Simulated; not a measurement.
# LaSb, PBE: a self-consistent calculation at fixed positions

Program: an electronic-structure code (development build), plane waves with its own PAW datasets. The cell is a known structure type with other elements put in, then strained and with its atoms displaced. It was generated, and needn't be a real material.

## Input

Lengths are in Å, energies in eV and positions fractional. Keys for the starting density, mixing and convergence are left out.

```yaml
crystal:
  lattice:
    - [-0.038335, 3.157349, 3.260296]
    - [3.131531, -0.027913, 3.249874]
    - [3.172811, 3.188207, -0.069193]
  atoms:
    - { symbol: La, position: [0.933583, 0.024368, 0.070269] }
    - { symbol: Sb, position: [0.429513, 0.5969, 0.511326] }
kpoints:
  mp_grid: { grid: [5, 5, 5], shift: [0.5, 0.5, 0.0] }
magnetization:
  spin_polarized: false
scf:
  occupations: { method: fermi_dirac }
  lower_state_search: "off"
hamiltonian:
  pseudopotentials: { kind: paw }
  xc: pbe
basis:
  ecutwfc: 420
```

## Result

- Free energy: -12736.8996 eV per cell, -6368.4498 eV per atom (its zero depends on the PAW datasets)
- Energy extrapolated to zero smearing: -12736.8976 eV per cell
- Valence electrons: 26
- k-points at the start of the run: 63
- Spin: not polarised

Electrons near each atom are the smooth valence density's integral over a sphere (radii in Å: La 1.40, Sb 1.40). The spheres may overlap, only waves up to 11 Å⁻¹ are summed, and the values aren't ionic charges.

| Atom | Electrons |
|---|---|
| La 1 | 8.22 |
| Sb 2 | 13.32 |

Long-wave Fourier components of the smooth valence density, as its integral over the cell times exp(-iG·r), in electrons:

| h k l | d, Å | Re | Im |
|---|---|---|---|
| 0 0 1 | 3.765 | -5.57 | -1.62 |
| 1 0 0 | 3.718 | -4.51 | -2.30 |
| 0 1 0 | 3.702 | -3.23 | 5.19 |
| 1 1 1 | 3.661 | -4.84 | 1.50 |
| 1 1 0 | 3.288 | 13.9 | -0.41 |
| 1 0 1 | 3.186 | 13.1 | 3.32 |
| 0 1 1 | 3.171 | 10.8 | -8.30 |
| 1 0 -1 | 2.311 | 7.46 | 5.11 |
| 0 1 -1 | 2.309 | 8.09 | -2.85 |
| 2 1 1 | 2.268 | 8.68 | 1.90 |
| 1 2 1 | 2.255 | 6.47 | -5.69 |
| 1 1 2 | 2.248 | 8.04 | -3.24 |
| 1 -1 0 | 2.247 | 5.08 | 6.90 |
| 1 1 -1 | 1.994 | -4.63 | 1.51 |

This state isn't known to be the ground state.
